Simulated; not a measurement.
# Cu2N6, PBE: a self-consistent calculation at fixed positions

Program: an electronic-structure code (development build), plane waves with its own PAW datasets. The cell is a known structure type with other elements put in, at an estimated volume. It was generated, and needn't be a real material.

## Input

Lengths are in Å, energies in eV and positions fractional. Keys for the starting density, mixing and convergence are left out.

```yaml
crystal:
  lattice:
    - [4.308937, 0.0, 0.0]
    - [1.060305, 4.159736, 0.0]
    - [0.731842, 1.331082, 4.069259]
  atoms:
    - { symbol: Cu, position: [0.301, 0.378, 0.369] }
    - { symbol: Cu, position: [0.699, 0.622, 0.631] }
    - { symbol: "N", position: [0.003, 0.2, 0.996] }
    - { symbol: "N", position: [0.997, 0.8, 0.004] }
    - { symbol: "N", position: [0.138, 0.814, 0.583] }
    - { symbol: "N", position: [0.862, 0.186, 0.417] }
    - { symbol: "N", position: [0.407, 0.206, 0.909] }
    - { symbol: "N", position: [0.593, 0.794, 0.091] }
kpoints:
  mp_grid: { grid: [4, 5, 5], shift: [0.0, 0.5, 0.5] }
magnetization:
  spin_polarized: false
scf:
  occupations: { method: fermi_dirac }
  lower_state_search: "off"
hamiltonian:
  pseudopotentials: { kind: paw }
  xc: pbe
basis:
  ecutwfc: 420
```

## Result

- Free energy: -15539.3040 eV per cell, -1942.4130 eV per atom (its zero depends on the PAW datasets)
- Energy extrapolated to zero smearing: -15539.2491 eV per cell
- Valence electrons: 68
- k-points at the start of the run: 51
- Spin: not polarised

Electrons near each atom are the smooth valence density's integral over a sphere (radii in Å: Cu 1.40, N 1.02). The spheres may overlap, only waves up to 11 Å⁻¹ are summed, and the values aren't ionic charges.

| Atom | Electrons |
|---|---|
| Cu 1 | 18.46 |
| Cu 2 | 18.46 |
| N 3 | 4.59 |
| N 4 | 4.59 |
| N 5 | 4.55 |
| N 6 | 4.55 |
| N 7 | 4.60 |
| N 8 | 4.60 |

Long-wave Fourier components of the smooth valence density, as its integral over the cell times exp(-iG·r), in electrons:

| h k l | d, Å | Re | Im |
|---|---|---|---|
| 1 0 0 | 4.157 | -3.98 | 0.00 |
| 0 0 1 | 4.069 | -14.5 | 0.00 |
| 0 1 0 | 3.954 | -15.8 | 0.00 |
| 0 1 1 | 3.416 | 1.41 | 0.00 |
| 1 1 0 | 3.212 | -9.61 | 0.00 |
| 1 0 1 | 3.054 | -11.5 | 0.00 |
| 1 1 1 | 3.048 | 17.2 | 0.00 |
| 1 0 -1 | 2.781 | 19.7 | 0.00 |
| 1 -1 0 | 2.610 | 24.8 | 0.00 |
| 0 1 -1 | 2.477 | 26.6 | 0.00 |
| 1 -1 -1 | 2.360 | -24.0 | 0.00 |
| 1 1 -1 | 2.198 | -12.2 | 0.00 |
| 0 1 2 | 2.093 | 27.4 | 0.00 |
| 2 0 0 | 2.079 | -13.7 | 0.00 |

This state isn't known to be the ground state.
